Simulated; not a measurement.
# Zn2Se2, PBE: a self-consistent calculation at fixed positions

Program: an electronic-structure code (development build), plane waves with its own PAW datasets. The cell is strained, with displaced atoms. It was generated, and needn't be a real material.

## Input

Lengths are in Å, energies in eV and positions fractional. Keys for the starting density, mixing and convergence are left out.

```yaml
crystal:
  lattice:
    - [-2.767761, 5.533103, 2.746036]
    - [2.838507, 0.007905, 2.800972]
    - [2.790395, 2.74986, 0.056017]
  atoms:
    - { symbol: Zn, position: [0.042058, 0.052204, 0.963988] }
    - { symbol: Zn, position: [0.492101, 0.441934, 0.046559] }
    - { symbol: Se, position: [0.112974, 0.377656, 0.290335] }
    - { symbol: Se, position: [0.641236, 0.876737, 0.228142] }
kpoints:
  mp_grid: { grid: [3, 5, 6], shift: [0.5, 0.5, 0.0] }
magnetization:
  spin_polarized: false
scf:
  occupations: { method: fermi_dirac, width: 0.0192 }
  lower_state_search: "off"
hamiltonian:
  pseudopotentials: { kind: paw }
  xc: pbe
basis:
  ecutwfc: 420
```

## Result

- Free energy: -17578.3219 eV per cell, -4394.5805 eV per atom (its zero depends on the PAW datasets)
- Energy extrapolated to zero smearing: -17578.3219 eV per cell
- Valence electrons: 56
- k-points at the start of the run: 46
- Spin: not polarised

Electrons near each atom are the smooth valence density's integral over a sphere (radii in Å: Zn 1.40, Se 1.40). The spheres may overlap, only waves up to 11 Å⁻¹ are summed, and the values aren't ionic charges.

| Atom | Electrons |
|---|---|
| Zn 1 | 11.64 |
| Zn 2 | 11.40 |
| Se 3 | 15.37 |
| Se 4 | 15.18 |

Long-wave Fourier components of the smooth valence density, as its integral over the cell times exp(-iG·r), in electrons:

| h k l | d, Å | Re | Im |
|---|---|---|---|
| 1 0 0 | 6.366 | 1.41 | -1.51 |
| 0 1 1 | 3.390 | 3.46 | 1.48 |
| 0 1 0 | 3.349 | 0.08 | -5.97 |
| 1 0 1 | 3.306 | -1.40 | 3.65 |
| 1 1 1 | 3.237 | 18.8 | 20.6 |
| 1 -1 0 | 3.224 | 17.0 | 20.6 |
| 2 0 0 | 3.183 | 15.5 | -25.8 |
| 0 0 1 | 3.151 | 15.4 | -22.6 |
| 1 -1 -1 | 2.796 | -3.86 | -2.68 |
| 1 1 0 | 2.758 | -6.51 | -0.69 |
| 2 0 1 | 2.756 | -4.96 | -2.17 |
| 2 -1 0 | 2.560 | -2.25 | 3.00 |
| 2 1 1 | 2.555 | -1.05 | -6.14 |
| 1 0 -1 | 2.506 | -4.36 | -2.48 |

This state isn't known to be the ground state.
